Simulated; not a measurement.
# Fe2P2O6, r2SCAN: a self-consistent calculation at fixed positions

Program: an electronic-structure code (development build), plane waves with its own PAW datasets. The cell is a known structure type with other elements put in, then strained and with its atoms displaced. It was generated, and needn't be a real material.

## Input

Lengths are in Å, energies in eV and positions fractional. Keys for the starting density, mixing and convergence are left out.

```yaml
crystal:
  lattice:
    - [2.463642, 4.248758, -0.042901]
    - [-2.497301, 4.268191, -0.056719]
    - [0.025026, -2.896452, 4.853991]
  atoms:
    - { symbol: Fe, position: [0.99891, 0.998086, 0.998698] }
    - { symbol: Fe, position: [0.506768, 0.495079, 0.49798] }
    - { symbol: P, position: [0.262918, 0.233223, 0.746789] }
    - { symbol: P, position: [0.743129, 0.740446, 0.24157] }
    - { symbol: O, position: [0.521949, 0.962435, 0.750226] }
    - { symbol: O, position: [0.251335, 0.526005, 0.74771] }
    - { symbol: O, position: [0.972957, 0.241241, 0.745788] }
    - { symbol: O, position: [0.472793, 0.030775, 0.248257] }
    - { symbol: O, position: [0.753903, 0.456486, 0.242818] }
    - { symbol: O, position: [0.021977, 0.7417, 0.237797] }
kpoints:
  mp_grid: { grid: [5, 5, 4], shift: [0.0, 0.0, 0.5] }
magnetization:
  spin_polarized: false
scf:
  occupations: { method: fermi_dirac, width: 0.1426 }
  lower_state_search: "off"
hamiltonian:
  pseudopotentials: { kind: paw }
  xc: r2scan
basis:
  ecutwfc: 500
```

## Result

- Free energy: -13892.3654 eV per cell, -1389.2365 eV per atom (its zero depends on the PAW datasets)
- Energy extrapolated to zero smearing: -13892.1059 eV per cell
- Valence electrons: 78
- k-points at the start of the run: 50
- Spin: not polarised

Electrons near each atom are the smooth valence density's integral over a sphere (radii in Å: Fe 1.40, P 1.39, O 0.95). The spheres may overlap, only waves up to 11 Å⁻¹ are summed, and the values aren't ionic charges.

| Atom | Electrons |
|---|---|
| Fe 1 | 15.53 |
| Fe 2 | 15.53 |
| P 3 | 11.07 |
| P 4 | 10.93 |
| O 5 | 6.18 |
| O 6 | 6.03 |
| O 7 | 6.06 |
| O 8 | 6.07 |
| O 9 | 6.09 |
| O 10 | 6.09 |

Long-wave Fourier components of the smooth valence density, as its integral over the cell times exp(-iG·r), in electrons:

| h k l | d, Å | Re | Im |
|---|---|---|---|
| 0 0 1 | 4.820 | 0.60 | -0.04 |
| 1 1 -1 | 4.111 | -0.62 | 0.34 |
| 0 1 0 | 4.104 | 0.14 | -0.58 |
| 1 0 0 | 4.089 | -0.17 | 0.64 |
| 0 1 -1 | 3.724 | 15.0 | 0.15 |
| 1 0 -1 | 3.689 | 14.1 | -0.04 |
| 1 1 0 | 3.631 | 14.5 | -0.38 |
| 1 1 -2 | 2.788 | 30.0 | -0.09 |
| 1 0 1 | 2.750 | 30.5 | -0.12 |
| 0 1 1 | 2.745 | 29.1 | 1.71 |
| 1 -1 0 | 2.480 | 12.0 | -0.81 |
| 1 2 -1 | 2.472 | 11.5 | -0.16 |
| 2 1 -1 | 2.455 | 12.6 | -0.78 |
| 0 1 -2 | 2.419 | -0.48 | -0.20 |

This state isn't known to be the ground state.
